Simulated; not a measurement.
# Fe2O4, PBE +U: a self-consistent calculation at fixed positions

Program: an electronic-structure code (development build), plane waves with its own PAW datasets. The cell is a known structure type with other elements put in, at an estimated volume. It was generated, and needn't be a real material.

## Input

Lengths are in Å, energies in eV and positions fractional. Keys for the starting density, mixing and convergence are left out.

```yaml
crystal:
  lattice:
    - [4.50896111, 0.0, 0.0]
    - [0.0, 4.50896111, 0.0]
    - [0.0, 0.0, 2.96397314]
  atoms:
    - { symbol: Fe, position: [0.0, 0.0, 0.0], spin: 4.0 }
    - { symbol: Fe, position: [0.5, 0.5, 0.5], spin: 4.0 }
    - { symbol: O, position: [0.304, 0.304, 0.0] }
    - { symbol: O, position: [0.696, 0.696, 0.0] }
    - { symbol: O, position: [0.804, 0.196, 0.5] }
    - { symbol: O, position: [0.196, 0.804, 0.5] }
kpoints:
  mp_grid: { grid: [4, 4, 6], shift: [0.0, 0.0, 0.5] }
magnetization:
  spin_polarized: true
scf:
  occupations: { method: fermi_dirac, width: 0.0328 }
hamiltonian:
  pseudopotentials: { kind: paw }
  xc: pbe
  hubbard:
    projectors: all-electron-ortho-atomic
    sites: [{ species: Fe, l: d, u_eff: 5.43 }]
basis:
  ecutwfc: 420
```

## Result

- Free energy: -11221.1527 eV per cell, -1870.1921 eV per atom (its zero depends on the PAW datasets)
- Energy extrapolated to zero smearing: -11221.1494 eV per cell
- Valence electrons: 56
- k-points at the start of the run: 18
- Spin: collinear
- Total spin moment of the cell: about 8.0 μB

Electrons near each atom are the smooth valence density's integral over a sphere (radii in Å: Fe 1.40, O 0.95). The spheres may overlap, only waves up to 11 Å⁻¹ are summed, and the values aren't ionic charges. The spin moments are the program's own, from other spheres that don't overlap.

| Atom | Electrons | Spin moment, μB |
|---|---|---|
| Fe 1 | 16.29 | 3.61 |
| Fe 2 | 16.29 | 3.61 |
| O 3 | 5.67 | 0.01 |
| O 4 | 5.67 | 0.01 |
| O 5 | 5.67 | 0.01 |
| O 6 | 5.67 | 0.01 |

Long-wave Fourier components of the smooth valence density, as its integral over the cell times exp(-iG·r), in electrons:

| h k l | d, Å | Re | Im |
|---|---|---|---|
| 1 1 0 | 3.188 | 24.8 | 0.00 |
| 1 -1 0 | 3.188 | 24.8 | 0.00 |
| 0 1 1 | 2.477 | 14.6 | 0.00 |
| 0 1 -1 | 2.477 | 14.6 | 0.00 |
| 1 0 1 | 2.477 | 14.6 | 0.00 |
| 1 0 -1 | 2.477 | 14.6 | 0.00 |
| 0 2 0 | 2.255 | 7.65 | 0.00 |
| 2 0 0 | 2.255 | 7.65 | 0.00 |
| 1 1 1 | 2.171 | -11.9 | 0.00 |
| 1 1 -1 | 2.171 | -11.9 | 0.00 |
| 1 -1 1 | 2.171 | 11.9 | 0.00 |
| 1 -1 -1 | 2.171 | 11.9 | 0.00 |
| 1 2 0 | 2.017 | 7.23 | 0.00 |
| 1 -2 0 | 2.017 | -7.23 | 0.00 |

This state isn't known to be the ground state.
